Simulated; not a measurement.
# V3Mg, PBE: a self-consistent calculation at fixed positions

Program: an electronic-structure code (development build), plane waves with its own PAW datasets. The cell is a known structure type with other elements put in, then strained and with its atoms displaced. It was generated, and needn't be a real material.

## Input

Lengths are in Å, energies in eV and positions fractional. Keys for the starting density, mixing and convergence are left out.

```yaml
crystal:
  lattice:
    - [3.939429, 0.013914, -0.006572]
    - [0.013914, 3.943065, 0.004127]
    - [-0.006572, 0.004127, 3.938329]
  atoms:
    - { symbol: V, position: [0.976158, 0.510355, 0.504679] }
    - { symbol: V, position: [0.480526, 0.969822, 0.502295] }
    - { symbol: V, position: [0.423474, 0.465186, 0.004074] }
    - { symbol: Mg, position: [0.9883, 0.996141, 0.003064] }
kpoints:
  mp_grid: { grid: [5, 5, 5], shift: [0.0, 0.5, 0.0] }
magnetization:
  spin_polarized: false
scf:
  occupations: { method: fermi_dirac }
  lower_state_search: "off"
hamiltonian:
  pseudopotentials: { kind: paw }
  xc: pbe
basis:
  ecutwfc: 420
```

## Result

- Free energy: -10659.1571 eV per cell, -2664.7893 eV per atom (its zero depends on the PAW datasets)
- Energy extrapolated to zero smearing: -10659.0527 eV per cell
- Valence electrons: 49
- k-points at the start of the run: 63
- Spin: not polarised

Electrons near each atom are the smooth valence density's integral over a sphere (radii in Å: V 1.40, Mg 1.40). The spheres may overlap, only waves up to 11 Å⁻¹ are summed, and the values aren't ionic charges.

| Atom | Electrons |
|---|---|
| V 1 | 12.20 |
| V 2 | 12.17 |
| V 3 | 12.21 |
| Mg 4 | 9.48 |

Long-wave Fourier components of the smooth valence density, as its integral over the cell times exp(-iG·r), in electrons:

| h k l | d, Å | Re | Im |
|---|---|---|---|
| 0 1 0 | 3.943 | -1.80 | 0.57 |
| 1 0 0 | 3.939 | -0.78 | -3.76 |
| 0 0 1 | 3.938 | -1.86 | 0.03 |
| 1 1 0 | 2.797 | -2.44 | 2.70 |
| 1 0 -1 | 2.790 | 0.08 | -3.50 |
| 0 1 1 | 2.789 | -0.71 | -3.61 |
| 0 1 -1 | 2.784 | -0.55 | -3.49 |
| 1 0 1 | 2.780 | -0.12 | -3.16 |
| 1 -1 0 | 2.777 | -1.00 | 1.25 |
| 1 1 -1 | 2.281 | 23.7 | 7.89 |
| 1 1 1 | 2.279 | 24.0 | 6.82 |
| 1 -1 -1 | 2.274 | 25.2 | 3.50 |
| 1 -1 1 | 2.265 | 25.3 | 2.37 |
| 0 2 0 | 1.972 | 21.5 | 3.97 |

This state isn't known to be the ground state.
